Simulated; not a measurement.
# Mn2F4, PBE +U: a self-consistent calculation at fixed positions

Program: an electronic-structure code (development build), plane waves with its own PAW datasets. The cell is a known structure type with other elements put in, at an estimated volume. It was generated, and needn't be a real material.

## Input

Lengths are in Å, energies in eV and positions fractional. Keys for the starting density, mixing and convergence are left out.

```yaml
crystal:
  lattice:
    - [4.830874, 0.0, 0.0]
    - [0.0, 4.830874, 0.0]
    - [0.0, 0.0, 3.298632]
  atoms:
    - { symbol: Mn, position: [0.0, 0.0, 0.0], spin: 4.5 }
    - { symbol: Mn, position: [0.5, 0.5, 0.5], spin: -4.5 }
    - { symbol: F, position: [0.302, 0.302, 0.0] }
    - { symbol: F, position: [0.198, 0.802, 0.5] }
    - { symbol: F, position: [0.698, 0.698, 0.0] }
    - { symbol: F, position: [0.802, 0.198, 0.5] }
kpoints:
  mp_grid: { grid: [4, 4, 6], shift: [0.0, 0.0, 0.5] }
magnetization:
  spin_polarized: true
scf:
  occupations: { method: fermi_dirac }
hamiltonian:
  pseudopotentials: { kind: paw }
  xc: pbe
  hubbard:
    projectors: all-electron-ortho-atomic
    sites: [{ species: Mn, l: d, u_eff: 5.33 }]
basis:
  ecutwfc: 420
```

## Result

- Free energy: -11032.7493 eV per cell, -1838.7915 eV per atom (its zero depends on the PAW datasets)
- Energy extrapolated to zero smearing: -11032.7493 eV per cell
- Valence electrons: 58
- k-points at the start of the run: 21
- Spin: collinear
- Total spin moment of the cell: about 0.0 μB

Electrons near each atom are the smooth valence density's integral over a sphere (radii in Å: Mn 1.40, F 0.96). The spheres may overlap, only waves up to 11 Å⁻¹ are summed, and the values aren't ionic charges. The spin moments are the program's own, from other spheres that don't overlap.

| Atom | Electrons | Spin moment, μB |
|---|---|---|
| Mn 1 | 14.13 | 4.20 |
| Mn 2 | 14.13 | -4.20 |
| F 3 | 6.75 | -0.02 |
| F 4 | 6.75 | 0.02 |
| F 5 | 6.75 | -0.02 |
| F 6 | 6.75 | 0.02 |

Long-wave Fourier components of the smooth valence density, as its integral over the cell times exp(-iG·r), in electrons:

| h k l | d, Å | Re | Im |
|---|---|---|---|
| 1 1 0 | 3.416 | 24.4 | 0.00 |
| 1 -1 0 | 3.416 | 24.4 | 0.00 |
| 0 1 1 | 2.724 | 12.8 | 0.00 |
| 0 1 -1 | 2.724 | 12.8 | 0.00 |
| 1 0 1 | 2.724 | 12.8 | 0.00 |
| 1 0 -1 | 2.724 | 12.8 | 0.00 |
| 0 2 0 | 2.415 | 2.83 | 0.00 |
| 2 0 0 | 2.415 | 2.83 | 0.00 |
| 1 1 1 | 2.373 | -17.0 | 0.00 |
| 1 1 -1 | 2.373 | -17.0 | 0.00 |
| 1 -1 1 | 2.373 | 17.0 | 0.00 |
| 1 -1 -1 | 2.373 | 17.0 | 0.00 |
| 1 2 0 | 2.160 | 9.99 | 0.00 |
| 1 -2 0 | 2.160 | -9.99 | 0.00 |

This state isn't known to be the ground state.
